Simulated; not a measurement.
# Fe6Ga6Sc, a composed functional: a self-consistent calculation at fixed positions

Program: an electronic-structure code (development build), plane waves with its own PAW datasets. The cell is strained, with displaced atoms. It was generated, and needn't be a real material.

## Input

Lengths are in Å, energies in eV and positions fractional. Keys for the starting density, mixing and convergence are left out.

```yaml
crystal:
  lattice:
    - [-0.237512, -0.166247, 5.101274]
    - [4.156837, -4.432362, 2.493681]
    - [4.399561, 4.437463, -2.893455]
  atoms:
    - { symbol: Fe, position: [0.493751, 0.753617, 0.752003] }
    - { symbol: Fe, position: [0.497978, 0.27204, 0.249532] }
    - { symbol: Ga, position: [0.40189, 0.137864, 0.856343] }
    - { symbol: Ga, position: [0.719318, 0.861381, 0.206004] }
    - { symbol: Ga, position: [0.975664, 0.377119, 0.341211] }
    - { symbol: Ga, position: [0.029326, 0.644876, 0.681742] }
    - { symbol: Sc, position: [0.030133, 0.009997, 0.007999] }
    - { symbol: Ga, position: [0.347502, 0.654358, 0.34255] }
    - { symbol: Ga, position: [0.73351, 0.315584, 0.683755] }
    - { symbol: Fe, position: [0.525475, 0.98062, 0.50687] }
    - { symbol: Fe, position: [0.014138, 0.984793, 0.499512] }
    - { symbol: Fe, position: [0.566234, 0.453328, 0.002564] }
    - { symbol: Fe, position: [0.000572, 0.510107, 0.026677] }
kpoints:
  mp_grid: { grid: [4, 3, 3], shift: [0.0, 0.5, 0.5] }
magnetization:
  spin_polarized: false
scf:
  occupations: { method: fermi_dirac }
  lower_state_search: "off"
hamiltonian:
  pseudopotentials: { kind: paw }
  xc:
    exchange: { pbe: { weight: 1.0, kappa: 0.995, mu: 0.2158 } }
    correlation: { pbe: { weight: 1.0, beta: 0.0873 } }
basis:
  ecutwfc: 420
```

## Result

- Free energy: -51672.0796 eV per cell, -3974.7754 eV per atom (its zero depends on the PAW datasets)
- Energy extrapolated to zero smearing: -51671.7039 eV per cell
- Valence electrons: 185
- k-points at the start of the run: 19
- Spin: not polarised

Electrons near each atom are the smooth valence density's integral over a sphere (radii in Å: Fe 1.40, Ga 1.40, Sc 1.40). The spheres may overlap, only waves up to 11 Å⁻¹ are summed, and the values aren't ionic charges.

| Atom | Electrons |
|---|---|
| Fe 1 | 15.84 |
| Fe 2 | 15.94 |
| Ga 3 | 12.29 |
| Ga 4 | 12.45 |
| Ga 5 | 12.20 |
| Ga 6 | 12.10 |
| Sc 7 | 9.49 |
| Ga 8 | 12.30 |
| Ga 9 | 12.14 |
| Fe 10 | 15.74 |
| Fe 11 | 16.08 |
| Fe 12 | 15.97 |
| Fe 13 | 15.96 |

Long-wave Fourier components of the smooth valence density, as its integral over the cell times exp(-iG·r), in electrons:

| h k l | d, Å | Re | Im |
|---|---|---|---|
| 0 1 0 | 6.097 | -3.62 | -0.55 |
| 0 0 1 | 6.077 | -2.56 | -2.91 |
| 1 0 -1 | 4.552 | -5.01 | 5.62 |
| 1 1 -1 | 4.514 | -22.5 | -0.16 |
| 0 1 -1 | 4.345 | -16.6 | -14.8 |
| 0 1 1 | 4.264 | -36.9 | -4.37 |
| 1 0 0 | 4.264 | -14.6 | 9.96 |
| 1 1 0 | 4.194 | -0.47 | 3.17 |
| 1 1 -2 | 3.236 | -1.87 | -6.19 |
| 1 0 -2 | 3.233 | 5.38 | 8.41 |
| 1 -1 -1 | 3.143 | 4.55 | -4.83 |
| 1 2 -1 | 3.105 | -6.25 | -3.53 |
| 1 -1 0 | 3.058 | -15.8 | -6.52 |
| 0 2 0 | 3.049 | 12.7 | 11.4 |

This state isn't known to be the ground state.
